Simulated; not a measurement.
# Mo4Ni8, r2SCAN with spin-orbit coupling: a self-consistent calculation at fixed positions

Program: an electronic-structure code (development build), plane waves with its own PAW datasets. The cell is a known structure type with other elements put in, at an estimated volume. It was generated, and needn't be a real material.

## Input

Lengths are in Å, energies in eV and positions fractional. Keys for the starting density, mixing and convergence are left out.

```yaml
crystal:
  lattice:
    - [2.911106, 0.0, 5.167253]
    - [0.0, 5.199528, 0.0]
    - [-6.005474, 0.0, 0.0]
  atoms:
    - { symbol: Mo, position: [0.0147, 0.9912, 0.7838] }
    - { symbol: Mo, position: [0.4853, 0.4912, 0.7162] }
    - { symbol: Mo, position: [0.9853, 0.0088, 0.2162] }
    - { symbol: Mo, position: [0.5147, 0.5088, 0.2838] }
    - { symbol: Ni, position: [0.2345, 0.2212, 0.1207] }
    - { symbol: Ni, position: [0.2655, 0.7212, 0.3793] }
    - { symbol: Ni, position: [0.7655, 0.7788, 0.8793] }
    - { symbol: Ni, position: [0.7345, 0.2788, 0.6207] }
    - { symbol: Ni, position: [0.2985, 0.6981, 0.9084] }
    - { symbol: Ni, position: [0.2015, 0.1981, 0.5916] }
    - { symbol: Ni, position: [0.7015, 0.3019, 0.0916] }
    - { symbol: Ni, position: [0.7985, 0.8019, 0.4084] }
kpoints:
  mp_grid: { grid: [4, 4, 4], shift: [0.5, 0.0, 0.0] }
magnetization:
  noncollinear: true
  spin_orbit: true
scf:
  occupations: { method: fermi_dirac }
hamiltonian:
  pseudopotentials: { kind: paw_fr }
  xc: r2scan
basis:
  ecutwfc: 500
```

## Result

- Free energy: -66575.1609 eV per cell, -5547.9301 eV per atom (its zero depends on the PAW datasets)
- Energy extrapolated to zero smearing: -66575.0295 eV per cell
- Valence electrons: 200
- k-points at the start of the run: 24
- Spin: spinor wavefunctions, with every site's spin moment under 0.01 μB

Electrons near each atom are the smooth valence density's integral over a sphere (radii in Å: Mo 1.40, Ni 1.38). The spheres may overlap, only waves up to 11 Å⁻¹ are summed, and the values aren't ionic charges.

| Atom | Electrons |
|---|---|
| Mo 1 | 13.95 |
| Mo 2 | 13.95 |
| Mo 3 | 13.95 |
| Mo 4 | 13.95 |
| Ni 5 | 18.66 |
| Ni 6 | 18.66 |
| Ni 7 | 18.66 |
| Ni 8 | 18.66 |
| Ni 9 | 18.39 |
| Ni 10 | 18.39 |
| Ni 11 | 18.39 |
| Ni 12 | 18.39 |

Long-wave Fourier components of the smooth valence density, as the integral over the cell of the density times exp(-iG·r), in electrons:

| h k l | d, Å | Re | Im |
|---|---|---|---|
| 1 0 -1 | 5.152 | 4.39 | 0.00 |
| 0 1 1 | 3.688 | -0.35 | 0.00 |
| 0 1 -1 | 3.688 | -0.35 | 0.00 |
| 1 1 0 | 3.665 | 43.3 | 0.00 |
| 1 -1 0 | 3.665 | 43.3 | 0.00 |
| 1 1 -1 | 3.660 | -0.44 | 0.00 |
| 1 -1 -1 | 3.660 | 0.44 | 0.00 |
| 1 0 1 | 3.011 | -9.57 | 0.00 |
| 0 0 2 | 2.616 | -0.54 | 0.00 |
| 1 1 1 | 2.606 | 5.48 | 0.00 |
| 1 -1 1 | 2.606 | -5.48 | 0.00 |
| 1 1 -2 | 2.600 | 0.51 | 0.00 |
| 1 -1 -2 | 2.600 | 0.51 | 0.00 |
| 0 2 0 | 2.600 | -61.0 | 0.00 |

This state isn't known to be the ground state.
